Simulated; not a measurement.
# IrCs2F6, r2SCAN: a self-consistent calculation at fixed positions

Program: an electronic-structure code (development build), plane waves with its own PAW datasets. The cell is a known structure type with other elements put in, at an estimated volume. It was generated, and needn't be a real material.

## Input

Lengths are in Å, energies in eV and positions fractional. Keys for the starting density, mixing and convergence are left out.

```yaml
crystal:
  lattice:
    - [0.0, 4.49655654, 4.49655654]
    - [4.49655654, 0.0, 4.49655654]
    - [4.49655654, 4.49655654, 0.0]
  atoms:
    - { symbol: Ir, position: [0.0, 0.0, 0.0], spin: 5.0 }
    - { symbol: Cs, position: [0.25, 0.25, 0.25] }
    - { symbol: Cs, position: [0.75, 0.75, 0.75] }
    - { symbol: F, position: [0.790271393, 0.209728607, 0.209728607] }
    - { symbol: F, position: [0.209728607, 0.790271393, 0.790271393] }
    - { symbol: F, position: [0.209728607, 0.790271393, 0.209728607] }
    - { symbol: F, position: [0.790271393, 0.209728607, 0.790271393] }
    - { symbol: F, position: [0.209728607, 0.209728607, 0.790271393] }
    - { symbol: F, position: [0.790271393, 0.790271393, 0.209728607] }
kpoints:
  mp_grid: { grid: [4, 4, 4], shift: [0.0, 0.0, 0.0] }
magnetization:
  spin_polarized: true
scf:
  occupations: { method: gaussian, width: 0.0508 }
hamiltonian:
  pseudopotentials: { kind: paw }
  xc: r2scan
basis:
  ecutwfc: 500
```

## Result

- Free energy: -28183.3537 eV per cell, -3131.4837 eV per atom (its zero depends on the PAW datasets)
- Energy extrapolated to zero smearing: -28183.3537 eV per cell
- Valence electrons: 77
- k-points at the start of the run: 36 (the crystal's symmetry wasn't imposed)
- Spin: collinear
- Total spin moment of the cell: about 1.0 μB

Electrons near each atom are the smooth valence density's integral over a sphere (radii in Å: Ir 1.40, Cs 1.40, F 0.96). The spheres may overlap, only waves up to 11 Å⁻¹ are summed, and the values aren't ionic charges. The spin moments are the program's own, from other spheres that don't overlap.

| Atom | Electrons | Spin moment, μB |
|---|---|---|
| Ir 1 | 17.09 | 0.49 |
| Cs 2 | 6.69 | 0.00 |
| Cs 3 | 6.69 | 0.00 |
| F 4 | 6.78 | 0.04 |
| F 5 | 6.78 | 0.04 |
| F 6 | 6.78 | 0.04 |
| F 7 | 6.78 | 0.04 |
| F 8 | 6.78 | 0.04 |
| F 9 | 6.78 | 0.04 |

Long-wave Fourier components of the smooth valence density, as the integral over the cell of the density times exp(-iG·r), in electrons:

| h k l | d, Å | Re | Im |
|---|---|---|---|
| 0 0 1 | 5.192 | 23.4 | 0.00 |
| 0 1 0 | 5.192 | 23.4 | 0.00 |
| 1 0 0 | 5.192 | 23.4 | 0.00 |
| 1 1 1 | 5.192 | 23.4 | 0.00 |
| 0 1 1 | 4.497 | 16.6 | 0.00 |
| 1 0 1 | 4.497 | 16.6 | 0.00 |
| 1 1 0 | 4.497 | 16.6 | 0.00 |
| 0 1 -1 | 3.179 | 8.47 | 0.00 |
| 1 0 -1 | 3.179 | 8.37 | 0.00 |
| 1 1 2 | 3.179 | 8.36 | 0.00 |
| 1 2 1 | 3.179 | 8.47 | 0.00 |
| 1 -1 0 | 3.179 | 8.47 | 0.00 |
| 2 1 1 | 3.179 | 8.37 | 0.00 |
| 0 1 2 | 2.712 | 6.78 | 0.00 |

This state isn't known to be the ground state.
